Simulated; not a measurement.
# O6La2Co2, r2SCAN: a self-consistent calculation at fixed positions

Program: an electronic-structure code (development build), plane waves with its own PAW datasets. The cell is strained, with displaced atoms. It was generated, and needn't be a real material.

## Input

Lengths are in Å, energies in eV and positions fractional. Keys for the starting density, mixing and convergence are left out.

```yaml
crystal:
  lattice:
    - [2.616076, 2.73805, 3.841506]
    - [2.620619, -2.741693, 3.840991]
    - [5.392709, -0.004484, -0.010204]
  atoms:
    - { symbol: O, position: [0.658773, 0.292283, 0.266918] }
    - { symbol: O, position: [0.26258, 0.689236, 0.786337] }
    - { symbol: La, position: [0.220321, 0.802565, 0.264594] }
    - { symbol: La, position: [0.69196, 0.232061, 0.801937] }
    - { symbol: O, position: [0.271565, 0.172954, 0.803724] }
    - { symbol: O, position: [0.787293, 0.745815, 0.717607] }
    - { symbol: O, position: [0.766577, 0.806408, 0.160338] }
    - { symbol: O, position: [0.238864, 0.218933, 0.322088] }
    - { symbol: Co, position: [0.440904, 0.013252, 0.531861], spin: 3.0 }
    - { symbol: Co, position: [0.999454, 0.528866, 0.974948], spin: 3.0 }
kpoints:
  mp_grid: { grid: [4, 4, 4], shift: [0.0, 0.5, 0.0] }
magnetization:
  spin_polarized: true
scf:
  occupations: { method: fermi_dirac }
hamiltonian:
  pseudopotentials: { kind: paw }
  xc: r2scan
basis:
  ecutwfc: 500
```

## Result

- Free energy: -26210.4680 eV per cell, -2621.0468 eV per atom (its zero depends on the PAW datasets)
- Energy extrapolated to zero smearing: -26210.4643 eV per cell
- Valence electrons: 92
- k-points at the start of the run: 32
- Spin: collinear
- Total spin moment of the cell: about 0.0 μB

Electrons near each atom are the smooth valence density's integral over a sphere (radii in Å: O 0.95, La 1.40, Co 1.39). The spheres may overlap, only waves up to 11 Å⁻¹ are summed, and the values aren't ionic charges. The spin moments are the program's own, from other spheres that don't overlap.

| Atom | Electrons | Spin moment, μB |
|---|---|---|
| O 1 | 5.68 | 0.00 |
| O 2 | 5.87 | -0.01 |
| La 3 | 8.22 | 0.00 |
| La 4 | 8.32 | 0.00 |
| O 5 | 5.86 | 0.00 |
| O 6 | 5.75 | -0.01 |
| O 7 | 5.79 | 0.00 |
| O 8 | 5.92 | 0.02 |
| Co 9 | 18.79 | -0.02 |
| Co 10 | 18.22 | 0.01 |

Long-wave Fourier components of the smooth valence density, as the integral over the cell of the density times exp(-iG·r), in electrons:

| h k l | d, Å | Re | Im |
|---|---|---|---|
| 1 0 0 | 4.463 | -2.04 | -6.36 |
| 0 1 0 | 4.463 | 4.92 | 1.24 |
| 0 0 1 | 4.462 | 3.48 | 5.63 |
| 1 1 1 | 4.370 | -1.42 | 1.59 |
| 0 1 1 | 3.846 | -25.9 | 3.66 |
| 1 1 0 | 3.846 | -25.6 | 3.66 |
| 1 0 1 | 3.840 | 24.5 | 6.56 |
| 1 0 -1 | 2.742 | 20.1 | 6.52 |
| 1 -1 0 | 2.740 | -19.3 | -14.3 |
| 0 1 -1 | 2.739 | -19.5 | 5.80 |
| 1 2 1 | 2.698 | 21.9 | -5.65 |
| 2 1 1 | 2.696 | -21.4 | -4.54 |
| 1 1 2 | 2.696 | -23.2 | 1.16 |
| 1 -1 -1 | 2.336 | -1.08 | 7.99 |

This state isn't known to be the ground state.
